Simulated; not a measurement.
# Gd3S3, r2SCAN: a self-consistent calculation at fixed positions

Program: an electronic-structure code (development build), plane waves with its own PAW datasets. The cell is a slab in vacuum. It was generated, and needn't be a real material.

## Input

Lengths are in Å, energies in eV and positions fractional. Keys for the starting density, mixing and convergence are left out.

```yaml
crystal:
  lattice:
    - [4.04285, 0.0, 0.0]
    - [1.875214, -3.40492, 0.0]
    - [0.0, 0.0, 22.321966]
  atoms:
    - { symbol: Gd, position: [0.254162, 0.268679, 0.110236], spin: 7.0 }
    - { symbol: Gd, position: [0.659342, 0.555726, 0.260509], spin: -7.0 }
    - { symbol: Gd, position: [0.981957, 0.91699, 0.401892], spin: 7.0 }
    - { symbol: S, position: [0.580112, 0.603066, 0.036296] }
    - { symbol: S, position: [0.964919, 0.911914, 0.186993] }
    - { symbol: S, position: [0.318295, 0.239624, 0.322395] }
kpoints:
  mp_grid: { grid: [5, 5, 1], shift: [0.0, 0.0, 0.0] }
magnetization:
  spin_polarized: true
scf:
  occupations: { method: fermi_dirac, width: 0.0113 }
hamiltonian:
  pseudopotentials: { kind: paw }
  xc: r2scan
basis:
  ecutwfc: 500
```

## Result

- Free energy: -30766.9506 eV per cell, -5127.8251 eV per atom (its zero depends on the PAW datasets)
- Energy extrapolated to zero smearing: -30766.9506 eV per cell
- Valence electrons: 72
- k-points at the start of the run: 13
- Spin: collinear
- Total spin moment of the cell: about 8.0 μB

Electrons near each atom are the smooth valence density's integral over a sphere (radii in Å: Gd 1.40, S 1.32). The spheres may overlap, only waves up to 11 Å⁻¹ are summed, and the values aren't ionic charges. The spin moments are the program's own, from other spheres that don't overlap.

| Atom | Electrons | Spin moment, μB |
|---|---|---|
| Gd 1 | 15.62 | 6.96 |
| Gd 2 | 15.81 | -7.04 |
| Gd 3 | 15.61 | 7.32 |
| S 4 | 5.24 | -0.10 |
| S 5 | 5.51 | -0.01 |
| S 6 | 5.54 | 0.00 |

Long-wave Fourier components of the smooth valence density, as its integral over the cell times exp(-iG·r), in electrons:

| h k l | d, Å | Re | Im |
|---|---|---|---|
| 0 0 1 | 22.322 | 3.52 | -51.4 |
| 0 0 2 | 11.161 | -10.4 | -0.39 |
| 0 0 3 | 7.441 | 4.35 | -14.0 |
| 0 0 4 | 5.580 | -9.35 | -3.70 |
| 0 0 5 | 4.464 | -1.24 | -8.79 |
| 0 0 6 | 3.720 | -21.6 | 3.94 |
| 1 0 0 | 3.541 | 3.83 | -1.14 |
| 1 0 1 | 3.498 | -8.60 | -8.78 |
| 1 0 -1 | 3.498 | -11.6 | -6.23 |
| 1 1 0 | 3.410 | 0.95 | -2.44 |
| 0 1 0 | 3.405 | -1.96 | -1.31 |
| 1 0 2 | 3.376 | -4.40 | -0.48 |
| 1 0 -2 | 3.376 | 16.0 | -16.6 |
| 1 1 1 | 3.371 | -16.5 | -6.19 |

This state isn't known to be the ground state.
